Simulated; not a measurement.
# NdBiO2, r2SCAN: a self-consistent calculation at fixed positions

Program: an electronic-structure code (development build), plane waves with its own PAW datasets. The cell is a known structure type with other elements put in, at an estimated volume. It was generated, and needn't be a real material.

## Input

Lengths are in Å, energies in eV and positions fractional. Keys for the starting density, mixing and convergence are left out.

```yaml
crystal:
  lattice:
    - [1.735897, 3.006661, 0.0]
    - [-1.735897, 3.006661, 0.0]
    - [0.0, -2.004441, 6.228492]
  atoms:
    - { symbol: Nd, position: [0.5, 0.5, 0.5] }
    - { symbol: Bi, position: [0.0, 0.0, 0.0] }
    - { symbol: O, position: [0.22, 0.22, 0.66] }
    - { symbol: O, position: [0.78, 0.78, 0.34] }
kpoints:
  mp_grid: { grid: [6, 6, 3], shift: [0.0, 0.0, 0.0] }
magnetization:
  spin_polarized: false
scf:
  occupations: { method: fermi_dirac }
  lower_state_search: standard
hamiltonian:
  pseudopotentials: { kind: paw }
  xc: r2scan
basis:
  ecutwfc: 500
```

## Result

- Free energy: -20893.8104 eV per cell, -5223.4526 eV per atom (its zero depends on the PAW datasets)
- Energy extrapolated to zero smearing: -20893.6758 eV per cell
- Valence electrons: 41
- k-points at the start of the run: 34
- Spin: not polarised

Electrons near each atom are the smooth valence density's integral over a sphere (radii in Å: Nd 1.40, Bi 1.40, O 0.95). The spheres may overlap, only waves up to 11 Å⁻¹ are summed, and the values aren't ionic charges.

| Atom | Electrons |
|---|---|
| Nd 1 | 11.89 |
| Bi 2 | 12.69 |
| O 3 | 5.73 |
| O 4 | 5.73 |

Long-wave Fourier components of the smooth valence density, as its integral over the cell times exp(-iG·r), in electrons:

| h k l | d, Å | Re | Im |
|---|---|---|---|
| 0 0 1 | 6.229 | -4.83 | 0.00 |
| 0 0 2 | 3.114 | 11.3 | 0.00 |
| 0 1 0 | 2.969 | 2.93 | 0.00 |
| 1 1 -1 | 2.969 | 2.93 | 0.00 |
| 1 0 0 | 2.969 | 2.93 | 0.00 |
| 0 1 -1 | 2.862 | 5.38 | 0.00 |
| 1 1 0 | 2.862 | 5.38 | 0.00 |
| 1 0 -1 | 2.862 | 5.38 | 0.00 |
| 0 1 1 | 2.528 | 17.3 | 0.00 |
| 1 1 -2 | 2.528 | 17.3 | 0.00 |
| 1 0 1 | 2.528 | 17.3 | 0.00 |
| 1 1 1 | 2.343 | 7.29 | 0.00 |
| 0 1 -2 | 2.343 | 7.29 | 0.00 |
| 1 0 -2 | 2.343 | 7.29 | 0.00 |

This state isn't known to be the ground state.
